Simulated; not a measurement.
# Er2Cu2P2O2, r2SCAN +U: a self-consistent calculation at fixed positions

Program: an electronic-structure code (development build), plane waves with its own PAW datasets. The cell is a known structure type with other elements put in, at an estimated volume. It was generated, and needn't be a real material.

## Input

Lengths are in Å, energies in eV and positions fractional. Keys for the starting density, mixing and convergence are left out.

```yaml
crystal:
  lattice:
    - [3.833832, 0.0, 0.0]
    - [0.0, 3.833832, 0.0]
    - [0.0, 0.0, 8.338587]
  atoms:
    - { symbol: Er, position: [0.25, 0.25, 0.66522] }
    - { symbol: Er, position: [0.75, 0.75, 0.33478] }
    - { symbol: Cu, position: [0.75, 0.25, 0.0] }
    - { symbol: Cu, position: [0.25, 0.75, 0.0] }
    - { symbol: P, position: [0.25, 0.25, 0.1782] }
    - { symbol: P, position: [0.75, 0.75, 0.8218] }
    - { symbol: O, position: [0.75, 0.25, 0.5] }
    - { symbol: O, position: [0.25, 0.75, 0.5] }
kpoints:
  mp_grid: { grid: [5, 5, 2], shift: [0.5, 0.5, 0.5] }
magnetization:
  spin_polarized: true
scf:
  occupations: { method: fermi_dirac }
hamiltonian:
  pseudopotentials: { kind: paw }
  xc: r2scan
  hubbard:
    projectors: all-electron-ortho-atomic
    sites:
      - { species: Cu, l: d, u_eff: 1.67 }
      - { species: Er, l: f, u_eff: 6.55 }
      - { species: O, l: p, u_eff: 0.0 }
    v: [{ species: [Cu, O], l: [d, p], v: 0.87, r_cut: 5.003 }]
basis:
  ecutwfc: 500
```

## Result

- Free energy: -40124.9896 eV per cell, -5015.6237 eV per atom (its zero depends on the PAW datasets)
- Energy extrapolated to zero smearing: -40124.9299 eV per cell
- Valence electrons: 104
- k-points at the start of the run: 25 (the crystal's symmetry wasn't imposed)
- Spin: collinear
- Total spin moment of the cell: about 6.0 μB

Electrons near each atom are the smooth valence density's integral over a sphere (radii in Å: Er 1.40, Cu 1.40, P 1.39, O 0.95). The spheres may overlap, only waves up to 11 Å⁻¹ are summed, and the values aren't ionic charges. The spin moments are the program's own, from other spheres that don't overlap.

| Atom | Electrons | Spin moment, μB |
|---|---|---|
| Er 1 | 19.74 | 2.99 |
| Er 2 | 19.74 | 2.99 |
| Cu 3 | 18.75 | 0.00 |
| Cu 4 | 18.75 | 0.00 |
| P 5 | 4.58 | -0.01 |
| P 6 | 4.58 | -0.01 |
| O 7 | 5.67 | -0.03 |
| O 8 | 5.67 | -0.03 |

Long-wave Fourier components of the smooth valence density, as its integral over the cell times exp(-iG·r), in electrons:

| h k l | d, Å | Re | Im |
|---|---|---|---|
| 0 0 1 | 8.339 | 7.79 | 0.00 |
| 0 0 2 | 4.169 | 23.2 | 0.00 |
| 0 1 1 | 3.483 | 22.7 | 0.01 |
| 0 1 -1 | 3.483 | -22.7 | -0.01 |
| 1 0 1 | 3.483 | 22.7 | 0.00 |
| 1 0 -1 | 3.483 | -22.7 | 0.00 |
| 0 1 2 | 2.822 | -26.5 | -0.01 |
| 0 1 -2 | 2.822 | 26.5 | 0.01 |
| 1 0 2 | 2.822 | -26.5 | 0.00 |
| 1 0 -2 | 2.822 | 26.5 | 0.00 |
| 0 0 3 | 2.780 | 43.8 | 0.00 |
| 1 1 0 | 2.711 | 6.77 | -0.01 |
| 1 -1 0 | 2.711 | -6.77 | -0.01 |
| 1 1 1 | 2.578 | 30.9 | 0.00 |

This state isn't known to be the ground state. An open f shell has many self-consistent states, and a run often ends in a higher one.
